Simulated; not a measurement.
# Ce6Ga3B2Br3, LDA: a self-consistent calculation at fixed positions

Program: an electronic-structure code (development build), plane waves with its own PAW datasets. The cell is a known structure type with other elements put in, at an estimated volume. It was generated, and needn't be a real material.

## Input

Lengths are in Å, energies in eV and positions fractional. Keys for the starting density, mixing and convergence are left out.

```yaml
crystal:
  lattice:
    - [8.771926, 0.0, 0.0]
    - [0.0, 3.904639, 0.0]
    - [-3.993327, 0.0, 9.626481]
  atoms:
    - { symbol: Ce, position: [0.37219, 0.5, 0.22227] }
    - { symbol: Ce, position: [0.62781, 0.5, 0.77773] }
    - { symbol: Ce, position: [0.28665, 0.0, 0.48357] }
    - { symbol: Ce, position: [0.71335, 0.0, 0.51643] }
    - { symbol: Ga, position: [0.5, 0.5, 0.5] }
    - { symbol: B, position: [0.0928, 0.0, 0.065] }
    - { symbol: B, position: [0.9072, 0.0, 0.935] }
    - { symbol: Br, position: [0.65045, 0.0, 0.18683] }
    - { symbol: Br, position: [0.34955, 0.0, 0.81317] }
    - { symbol: Br, position: [0.0, 0.5, 0.5] }
    - { symbol: Ce, position: [0.94329, 0.5, 0.16333] }
    - { symbol: Ce, position: [0.05671, 0.5, 0.83667] }
    - { symbol: Ga, position: [0.1673, 0.0, 0.2264] }
    - { symbol: Ga, position: [0.8327, 0.0, 0.7736] }
kpoints:
  mp_grid: { grid: [3, 5, 2], shift: [0.0, 0.0, 0.0] }
magnetization:
  spin_polarized: false
scf:
  occupations: { method: gaussian, width: 0.2126 }
  lower_state_search: "off"
hamiltonian:
  pseudopotentials: { kind: paw }
  xc: lda
basis:
  ecutwfc: 420
```

## Result

- Free energy: -57886.7750 eV per cell, -4134.7696 eV per atom (its zero depends on the PAW datasets)
- Energy extrapolated to zero smearing: -57886.4503 eV per cell
- Valence electrons: 138
- k-points at the start of the run: 12
- Spin: not polarised

Electrons near each atom are the smooth valence density's integral over a sphere (radii in Å: Ce 1.40, Ga 1.40, B 1.15, Br 1.40). The spheres may overlap, only waves up to 11 Å⁻¹ are summed, and the values aren't ionic charges.

| Atom | Electrons |
|---|---|
| Ce 1 | 9.52 |
| Ce 2 | 9.52 |
| Ce 3 | 9.57 |
| Ce 4 | 9.57 |
| Ga 5 | 12.85 |
| B 6 | 3.63 |
| B 7 | 3.63 |
| Br 8 | 6.07 |
| Br 9 | 6.07 |
| Br 10 | 6.07 |
| Ce 11 | 9.45 |
| Ce 12 | 9.45 |
| Ga 13 | 13.60 |
| Ga 14 | 13.60 |

Long-wave Fourier components of the smooth valence density, as its integral over the cell times exp(-iG·r), in electrons:

| h k l | d, Å | Re | Im |
|---|---|---|---|
| 0 0 1 | 9.627 | -11.7 | 0.00 |
| 1 0 0 | 8.102 | 3.69 | 0.00 |
| 1 0 -1 | 7.857 | 45.4 | 0.00 |
| 1 0 1 | 5.282 | -2.34 | 0.00 |
| 1 0 -2 | 5.080 | -13.1 | 0.00 |
| 0 0 2 | 4.813 | -15.9 | 0.00 |
| 2 0 -1 | 4.382 | 7.12 | 0.00 |
| 2 0 0 | 4.051 | 0.69 | 0.00 |
| 2 0 -2 | 3.929 | 15.0 | 0.00 |
| 0 1 0 | 3.905 | 5.56 | 0.00 |
| 0 1 1 | 3.618 | 2.98 | 0.00 |
| 0 1 -1 | 3.618 | 2.98 | 0.00 |
| 1 0 2 | 3.579 | -9.68 | 0.00 |
| 1 1 0 | 3.518 | 9.28 | 0.00 |

This state isn't known to be the ground state.
